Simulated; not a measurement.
# GdNi2In, PBE: a self-consistent calculation at fixed positions

Program: an electronic-structure code (development build), plane waves with its own PAW datasets. The cell is a known structure type with other elements put in, then strained and with its atoms displaced. It was generated, and needn't be a real material.

## Input

Lengths are in Å, energies in eV and positions fractional. Keys for the starting density, mixing and convergence are left out.

```yaml
crystal:
  lattice:
    - [0.001732, 3.371411, 3.267346]
    - [3.31118, -0.039891, 3.308969]
    - [3.304843, 3.406697, -0.033554]
  atoms:
    - { symbol: Gd, position: [0.426937, 0.470715, 0.532335] }
    - { symbol: Ni, position: [0.320249, 0.283461, 0.214065] }
    - { symbol: Ni, position: [0.712566, 0.752099, 0.75775] }
    - { symbol: In, position: [0.050988, 0.968924, 0.001495] }
kpoints:
  mp_grid: { grid: [5, 5, 5], shift: [0.5, 0.0, 0.5] }
magnetization:
  spin_polarized: false
scf:
  occupations: { method: fermi_dirac }
  lower_state_search: "off"
hamiltonian:
  pseudopotentials: { kind: paw }
  xc: pbe
basis:
  ecutwfc: 420
```

## Result

- Free energy: -26602.8072 eV per cell, -6650.7018 eV per atom (its zero depends on the PAW datasets)
- Energy extrapolated to zero smearing: -26602.3754 eV per cell
- Valence electrons: 67
- k-points at the start of the run: 63
- Spin: not polarised

Electrons near each atom are the smooth valence density's integral over a sphere (radii in Å: Gd 1.40, Ni 1.38, In 1.40). The spheres may overlap, only waves up to 11 Å⁻¹ are summed, and the values aren't ionic charges.

| Atom | Electrons |
|---|---|
| Gd 1 | 16.06 |
| Ni 2 | 17.58 |
| Ni 3 | 17.51 |
| In 4 | 11.61 |

Long-wave Fourier components of the smooth valence density, as its integral over the cell times exp(-iG·r), in electrons:

| h k l | d, Å | Re | Im |
|---|---|---|---|
| 0 1 0 | 3.889 | -6.46 | -0.22 |
| 0 0 1 | 3.879 | 0.86 | 2.85 |
| 1 1 1 | 3.829 | 6.47 | -7.72 |
| 1 0 0 | 3.826 | -12.6 | -7.42 |
| 1 0 1 | 3.408 | -9.09 | 0.64 |
| 0 1 1 | 3.307 | -9.04 | 1.99 |
| 1 1 0 | 3.304 | -7.97 | 11.3 |
| 0 1 -1 | 2.399 | 36.5 | -0.27 |
| 1 -1 0 | 2.375 | 36.3 | -0.41 |
| 1 1 2 | 2.372 | 37.3 | 0.19 |
| 2 1 1 | 2.346 | 28.7 | -0.46 |
| 1 2 1 | 2.340 | 33.5 | -0.04 |
| 1 0 -1 | 2.335 | 32.5 | -0.73 |
| 1 -1 1 | 2.058 | -4.82 | -3.20 |

This state isn't known to be the ground state.
